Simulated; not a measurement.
# La2Ni2O4, a composed functional: a self-consistent calculation at fixed positions

Program: an electronic-structure code (development build), plane waves with its own PAW datasets. The cell is a known structure type with other elements put in, at an estimated volume. It was generated, and needn't be a real material.

## Input

Lengths are in Å, energies in eV and positions fractional. Keys for the starting density, mixing and convergence are left out.

```yaml
crystal:
  lattice:
    - [3.602824, 0.0, 0.0]
    - [1.801412, -8.230859, 0.0]
    - [0.0, 0.0, -3.93886]
  atoms:
    - { symbol: La, position: [0.331, 0.338, 0.75] }
    - { symbol: La, position: [0.669, 0.662, 0.25] }
    - { symbol: Ni, position: [0.061, 0.878, 0.75] }
    - { symbol: Ni, position: [0.939, 0.122, 0.25] }
    - { symbol: O, position: [0.945, 0.11, 0.75] }
    - { symbol: O, position: [0.055, 0.89, 0.25] }
    - { symbol: O, position: [0.181, 0.638, 0.75] }
    - { symbol: O, position: [0.819, 0.362, 0.25] }
kpoints:
  mp_grid: { grid: [3, 1, 3], shift: [0, 0, 0] }
magnetization:
  spin_polarized: false
scf:
  occupations: { method: fermi_dirac }
hamiltonian:
  pseudopotentials: { kind: paw }
  xc:
    exchange: pbe
    correlation: pbe
    exx: { coeff: 0.161, omega: 0.274 }
basis:
  ecutwfc: 420
```

## Result

The hybrid ran on the mesh above. Its free energy and density were then corrected to a 5×3×5 mesh, by adding the change that a PBE run showed between the two meshes.

- Free energy: -26457.8864 eV per cell, -3307.2358 eV per atom (its zero depends on the PAW datasets)
- Valence electrons: 82
- k-points at the start of the run: 4
- Spin: not polarised

Electrons near each atom are the smooth valence density's integral over a sphere (radii in Å: La 1.40, Ni 1.38, O 0.95). The spheres may overlap, only waves up to 11 Å⁻¹ are summed, and the values aren't ionic charges.

| Atom | Electrons |
|---|---|
| La 1 | 8.21 |
| La 2 | 8.21 |
| Ni 3 | 18.10 |
| Ni 4 | 18.10 |
| O 5 | 5.71 |
| O 6 | 5.71 |
| O 7 | 5.66 |
| O 8 | 5.66 |

Long-wave Fourier components of the smooth valence density, as its integral over the cell times exp(-iG·r), in electrons:

| h k l | d, Å | Re | Im |
|---|---|---|---|
| 0 1 0 | 8.231 | 16.5 | 0.00 |
| 0 2 0 | 4.115 | -4.08 | 0.00 |
| 0 1 1 | 3.553 | -12.7 | 0.00 |
| 0 1 -1 | 3.553 | 12.7 | 0.00 |
| 1 0 0 | 3.519 | 35.2 | 0.00 |
| 1 1 0 | 3.519 | 35.2 | 0.00 |
| 1 2 0 | 3.012 | 14.9 | 0.00 |
| 1 -1 0 | 3.012 | 14.9 | 0.00 |
| 0 2 1 | 2.846 | -16.0 | 0.00 |
| 0 2 -1 | 2.846 | 16.0 | 0.00 |
| 0 3 0 | 2.744 | -7.51 | 0.00 |
| 1 0 1 | 2.624 | 19.5 | 0.00 |
| 1 0 -1 | 2.624 | -19.5 | 0.00 |
| 1 1 1 | 2.624 | -19.6 | 0.00 |

This state isn't known to be the ground state.
